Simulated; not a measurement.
# Si3GeLu2, PBEsol: a self-consistent calculation at fixed positions

Program: an electronic-structure code (development build), plane waves with its own PAW datasets. The cell is a crystal's, with a point defect. It was generated, and needn't be a real material.

## Input

Lengths are in Å, energies in eV and positions fractional. Keys for the starting density, mixing and convergence are left out.

```yaml
crystal:
  lattice:
    - [5.662482, 3.279649, 0.007707]
    - [-1.88307, 3.271986, 0.012725]
    - [-0.00271, 0.014307, 4.100623]
  atoms:
    - { symbol: Si, position: [0.120814, 0.467934, 0.541839] }
    - { symbol: Ge, position: [0.704667, 0.048191, 0.569127] }
    - { symbol: Si, position: [0.371615, 0.100009, 0.489182] }
    - { symbol: Si, position: [0.852516, 0.454944, 0.494853] }
    - { symbol: Lu, position: [0.009183, 0.001856, 0.953008] }
    - { symbol: Lu, position: [0.523619, 0.513631, 0.00254] }
kpoints:
  mp_grid: { grid: [3, 5, 5], shift: [0.0, 0.0, 0.5] }
magnetization:
  spin_polarized: false
scf:
  occupations: { method: fermi_dirac, width: 0.0256 }
  lower_state_search: "off"
hamiltonian:
  pseudopotentials: { kind: paw }
  xc: pbesol
basis:
  ecutwfc: 420
```

## Result

- Free energy: -35336.2574 eV per cell, -5889.3762 eV per atom (its zero depends on the PAW datasets)
- Energy extrapolated to zero smearing: -35336.2546 eV per cell
- Valence electrons: 76
- k-points at the start of the run: 38
- Spin: not polarised

Electrons near each atom are the smooth valence density's integral over a sphere (radii in Å: Si 1.40, Ge 1.40, Lu 1.40). The spheres may overlap, only waves up to 11 Å⁻¹ are summed, and the values aren't ionic charges.

| Atom | Electrons |
|---|---|
| Si 1 | 4.35 |
| Ge 2 | 14.06 |
| Si 3 | 3.79 |
| Si 4 | 5.02 |
| Lu 5 | 23.20 |
| Lu 6 | 23.01 |

Long-wave Fourier components of the smooth valence density, as its integral over the cell times exp(-iG·r), in electrons:

| h k l | d, Å | Re | Im |
|---|---|---|---|
| 1 0 0 | 6.544 | -1.35 | 12.4 |
| 0 0 1 | 4.101 | 22.7 | 10.7 |
| 0 1 0 | 3.775 | 8.36 | -3.93 |
| 1 0 1 | 3.478 | -2.65 | -1.60 |
| 1 0 -1 | 3.471 | 4.67 | -11.4 |
| 1 1 0 | 3.274 | 32.6 | 3.91 |
| 2 0 0 | 3.272 | 26.3 | -11.5 |
| 1 -1 0 | 3.266 | 28.2 | 5.45 |
| 0 1 1 | 2.787 | -6.34 | 13.3 |
| 0 1 -1 | 2.768 | -8.90 | -3.76 |
| 1 1 1 | 2.567 | 27.5 | -7.90 |
| 1 -1 -1 | 2.561 | 38.8 | -10.0 |
| 2 0 1 | 2.560 | 39.0 | -1.39 |
| 2 0 -1 | 2.555 | 33.5 | -3.74 |

This state isn't known to be the ground state.
